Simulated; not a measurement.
# Nb2O4Mn2, PBE: a self-consistent calculation at fixed positions

Program: an electronic-structure code (development build), plane waves with its own PAW datasets. The cell is a known structure type with other elements put in, at an estimated volume. It was generated, and needn't be a real material.

## Input

Lengths are in Å, energies in eV and positions fractional. Keys for the starting density, mixing and convergence are left out.

```yaml
crystal:
  lattice:
    - [2.787915, 0.0, 0.0]
    - [-1.393957, 2.41441, 0.0]
    - [0.0, 0.0, 10.988441]
  atoms:
    - { symbol: Nb, position: [0.6667, 0.3333, 0.25] }
    - { symbol: Nb, position: [0.3334, 0.6667, 0.75] }
    - { symbol: O, position: [0.3333, 0.6667, 0.1418] }
    - { symbol: O, position: [0.6666, 0.3333, 0.6418] }
    - { symbol: O, position: [0.3333, 0.6667, 0.3582] }
    - { symbol: O, position: [0.6667, 0.3334, 0.8582] }
    - { symbol: Mn, position: [0.0, 0.0, 0.0] }
    - { symbol: Mn, position: [0.0, 0.0, 0.5] }
kpoints:
  mp_grid: { grid: [7, 7, 2], shift: [0.0, 0.0, 0.0] }
magnetization:
  spin_polarized: false
scf:
  occupations: { method: fermi_dirac }
  lower_state_search: "off"
hamiltonian:
  pseudopotentials: { kind: paw }
  xc: pbe
basis:
  ecutwfc: 420
```

## Result

- Free energy: -19167.2729 eV per cell, -2395.9091 eV per atom (its zero depends on the PAW datasets)
- Energy extrapolated to zero smearing: -19167.0084 eV per cell
- Valence electrons: 80
- k-points at the start of the run: 50
- Spin: not polarised

Electrons near each atom are the smooth valence density's integral over a sphere (radii in Å: Nb 1.40, O 0.95, Mn 1.40). The spheres may overlap, only waves up to 11 Å⁻¹ are summed, and the values aren't ionic charges.

| Atom | Electrons |
|---|---|
| Nb 1 | 12.74 |
| Nb 2 | 12.74 |
| O 3 | 5.91 |
| O 4 | 5.91 |
| O 5 | 5.91 |
| O 6 | 5.91 |
| Mn 7 | 14.57 |
| Mn 8 | 14.57 |

Long-wave Fourier components of the smooth valence density, as its integral over the cell times exp(-iG·r), in electrons:

| h k l | d, Å | Re | Im |
|---|---|---|---|
| 0 0 2 | 5.494 | 1.04 | 0.00 |
| 0 0 4 | 2.747 | 17.5 | 0.00 |
| 0 1 0 | 2.414 | 5.34 | 0.00 |
| 1 0 0 | 2.414 | 5.33 | 0.00 |
| 1 -1 0 | 2.414 | 5.33 | 0.00 |
| 0 1 1 | 2.358 | 1.21 | 0.00 |
| 0 1 -1 | 2.358 | -1.22 | 0.00 |
| 1 0 1 | 2.358 | -1.22 | 0.00 |
| 1 0 -1 | 2.358 | 1.22 | 0.01 |
| 1 -1 1 | 2.358 | 1.22 | 0.01 |
| 1 -1 -1 | 2.358 | -1.22 | -0.01 |
| 0 1 2 | 2.210 | 22.5 | 0.00 |
| 0 1 -2 | 2.210 | 22.5 | 0.00 |
| 1 0 2 | 2.210 | 22.5 | 0.00 |

This state isn't known to be the ground state.
